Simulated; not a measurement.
# Na4Ni2As4, r2SCAN: a self-consistent calculation at fixed positions

Program: an electronic-structure code (development build), plane waves with its own PAW datasets. The cell is a known structure type with other elements put in, at an estimated volume. It was generated, and needn't be a real material.

## Input

Lengths are in Å, energies in eV and positions fractional. Keys for the starting density, mixing and convergence are left out.

```yaml
crystal:
  lattice:
    - [6.024365, 0.0, 0.0]
    - [3.012183, -6.39351, 0.0]
    - [0.0, 0.0, -5.28795]
  atoms:
    - { symbol: Na, position: [0.78674, 0.42652, 0.75] }
    - { symbol: Na, position: [0.21326, 0.57348, 0.25] }
    - { symbol: Na, position: [0.41364, 0.17272, 0.75] }
    - { symbol: Na, position: [0.58636, 0.82728, 0.25] }
    - { symbol: Ni, position: [0.0, 0.0, 0.0] }
    - { symbol: Ni, position: [0.0, 0.0, 0.5] }
    - { symbol: As, position: [0.27219, 0.79576, 0.75] }
    - { symbol: As, position: [0.72781, 0.20424, 0.25] }
    - { symbol: As, position: [0.06795, 0.20424, 0.25] }
    - { symbol: As, position: [0.93205, 0.79576, 0.75] }
kpoints:
  mp_grid: { grid: [4, 3, 4], shift: [0.0, 0.0, 0.0] }
magnetization:
  spin_polarized: false
scf:
  occupations: { method: methfessel_paxton, width: 0.2314 }
  lower_state_search: "off"
hamiltonian:
  pseudopotentials: { kind: paw }
  xc: r2scan
basis:
  ecutwfc: 500
```

## Result

- Free energy: -37104.0167 eV per cell, -3710.4017 eV per atom (its zero depends on the PAW datasets)
- Energy extrapolated to zero smearing: -37104.0177 eV per cell
- Valence electrons: 132
- k-points at the start of the run: 21
- Spin: not polarised

Electrons near each atom are the smooth valence density's integral over a sphere (radii in Å: Na 1.40, Ni 1.38, As 1.40). The spheres may overlap, only waves up to 11 Å⁻¹ are summed, and the values aren't ionic charges.

| Atom | Electrons |
|---|---|
| Na 1 | 8.26 |
| Na 2 | 8.26 |
| Na 3 | 8.17 |
| Na 4 | 8.17 |
| Ni 5 | 18.83 |
| Ni 6 | 18.83 |
| As 7 | 14.99 |
| As 8 | 14.99 |
| As 9 | 14.99 |
| As 10 | 14.99 |

Long-wave Fourier components of the smooth valence density, as its integral over the cell times exp(-iG·r), in electrons:

| h k l | d, Å | Re | Im |
|---|---|---|---|
| 0 1 0 | 6.394 | 42.2 | 0.00 |
| 1 1 0 | 5.450 | 43.2 | 0.00 |
| 1 0 0 | 5.450 | 43.2 | 0.00 |
| 0 1 1 | 4.075 | -26.2 | 0.00 |
| 0 1 -1 | 4.075 | 26.2 | 0.00 |
| 1 1 1 | 3.795 | -6.54 | 0.00 |
| 1 1 -1 | 3.795 | 6.54 | 0.00 |
| 1 0 1 | 3.795 | 6.54 | 0.00 |
| 1 0 -1 | 3.795 | -6.54 | 0.00 |
| 1 2 0 | 3.479 | 13.6 | 0.00 |
| 1 -1 0 | 3.479 | 13.6 | 0.00 |
| 0 2 0 | 3.197 | -6.56 | 0.00 |
| 2 1 0 | 3.012 | 31.8 | 0.00 |
| 1 2 1 | 2.907 | -40.9 | 0.00 |

This state isn't known to be the ground state.
